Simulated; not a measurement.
# SmNi2Si2, PBE: a self-consistent calculation at fixed positions

Program: an electronic-structure code (development build), plane waves with its own PAW datasets. The cell is strained, with displaced atoms. It was generated, and needn't be a real material.

## Input

Lengths are in Å, energies in eV and positions fractional. Keys for the starting density, mixing and convergence are left out.

```yaml
crystal:
  lattice:
    - [-0.018884, 4.098425, 0.08867]
    - [4.035958, -0.018884, -0.171128]
    - [2.213552, 1.933541, -4.533285]
  atoms:
    - { symbol: Sm, position: [0.9938, 0.009902, 0.00025] }
    - { symbol: Ni, position: [0.748987, 0.243908, 0.502495] }
    - { symbol: Ni, position: [0.247577, 0.743624, 0.50724] }
    - { symbol: Si, position: [0.362151, 0.371434, 0.259674] }
    - { symbol: Si, position: [0.626101, 0.624039, 0.73908] }
kpoints:
  mp_grid: { grid: [5, 5, 4], shift: [0.0, 0.5, 0.0] }
magnetization:
  spin_polarized: false
scf:
  occupations: { method: fermi_dirac }
  lower_state_search: "off"
hamiltonian:
  pseudopotentials: { kind: paw }
  xc: pbe
basis:
  ecutwfc: 420
```

## Result

- Free energy: -21194.7910 eV per cell, -4238.9582 eV per atom (its zero depends on the PAW datasets)
- Energy extrapolated to zero smearing: -21194.4071 eV per cell
- Valence electrons: 60
- k-points at the start of the run: 51
- Spin: not polarised

Electrons near each atom are the smooth valence density's integral over a sphere (radii in Å: Sm 1.40, Ni 1.38, Si 1.40). The spheres may overlap, only waves up to 11 Å⁻¹ are summed, and the values aren't ionic charges.

| Atom | Electrons |
|---|---|
| Sm 1 | 13.80 |
| Ni 2 | 18.03 |
| Ni 3 | 18.04 |
| Si 4 | 3.78 |
| Si 5 | 3.86 |

Long-wave Fourier components of the smooth valence density, as its integral over the cell times exp(-iG·r), in electrons:

| h k l | d, Å | Re | Im |
|---|---|---|---|
| 0 0 1 | 4.476 | -20.0 | 0.95 |
| 0 1 1 | 3.797 | 7.66 | -0.73 |
| 1 0 0 | 3.789 | 8.19 | 0.32 |
| 1 0 1 | 3.663 | 8.20 | 0.28 |
| 0 1 0 | 3.556 | 7.72 | -0.67 |
| 1 -1 0 | 2.879 | -16.6 | 1.65 |
| 1 1 1 | 2.861 | -16.6 | -0.61 |
| 1 -1 -1 | 2.532 | 31.8 | 0.77 |
| 0 1 2 | 2.504 | 8.63 | -0.46 |
| 1 0 -1 | 2.465 | 7.23 | 0.29 |
| 1 1 2 | 2.446 | 31.0 | -0.46 |
| 1 1 0 | 2.377 | 30.3 | 1.03 |
| 1 0 2 | 2.362 | 6.50 | 0.29 |
| 1 -1 1 | 2.324 | 29.7 | -0.76 |

This state isn't known to be the ground state.
